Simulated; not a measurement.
# Ni2Se2, revPBE: a self-consistent calculation at fixed positions

Program: an electronic-structure code (development build), plane waves with its own PAW datasets. The cell is a known structure type with other elements put in, at an estimated volume. It was generated, and needn't be a real material.

## Input

Lengths are in Å, energies in eV and positions fractional. Keys for the starting density, mixing and convergence are left out.

```yaml
crystal:
  lattice:
    - [3.84373, 0.0, 0.0]
    - [-1.921865, 3.328771, 0.0]
    - [0.0, 0.0, 6.219051]
  atoms:
    - { symbol: Ni, position: [0.0, 0.0, 0.0] }
    - { symbol: Ni, position: [0.0, 0.0, 0.5] }
    - { symbol: Se, position: [0.33333, 0.66667, 0.25] }
    - { symbol: Se, position: [0.66666, 0.33333, 0.75] }
kpoints:
  mp_grid: { grid: [5, 5, 3], shift: [0.0, 0.0, 0.0] }
magnetization:
  spin_polarized: false
scf:
  occupations: { method: fermi_dirac, width: 0.0299 }
  lower_state_search: "off"
hamiltonian:
  pseudopotentials: { kind: paw }
  xc: revpbe
basis:
  ecutwfc: 420
```

## Result

- Free energy: -22633.1328 eV per cell, -5658.2832 eV per atom (its zero depends on the PAW datasets)
- Energy extrapolated to zero smearing: -22633.1217 eV per cell
- Valence electrons: 68
- k-points at the start of the run: 10
- Spin: not polarised

Electrons near each atom are the smooth valence density's integral over a sphere (radii in Å: Ni 1.38, Se 1.40). The spheres may overlap, only waves up to 11 Å⁻¹ are summed, and the values aren't ionic charges.

| Atom | Electrons |
|---|---|
| Ni 1 | 17.16 |
| Ni 2 | 17.16 |
| Se 3 | 14.87 |
| Se 4 | 14.87 |

Long-wave Fourier components of the smooth valence density, as its integral over the cell times exp(-iG·r), in electrons:

| h k l | d, Å | Re | Im |
|---|---|---|---|
| 0 1 0 | 3.329 | 16.9 | 0.00 |
| 1 0 0 | 3.329 | 16.9 | 0.00 |
| 1 -1 0 | 3.329 | 16.9 | 0.00 |
| 0 0 2 | 3.110 | 5.43 | 0.00 |
| 0 1 1 | 2.935 | 18.5 | 0.00 |
| 0 1 -1 | 2.935 | -18.5 | 0.00 |
| 1 0 1 | 2.935 | -18.5 | 0.00 |
| 1 0 -1 | 2.935 | 18.5 | 0.00 |
| 1 -1 1 | 2.935 | 18.5 | 0.00 |
| 1 -1 -1 | 2.935 | -18.5 | 0.00 |
| 0 1 2 | 2.272 | 31.8 | 0.00 |
| 0 1 -2 | 2.272 | 31.8 | 0.00 |
| 1 0 2 | 2.272 | 31.8 | 0.00 |
| 1 0 -2 | 2.272 | 31.8 | 0.00 |

This state isn't known to be the ground state.
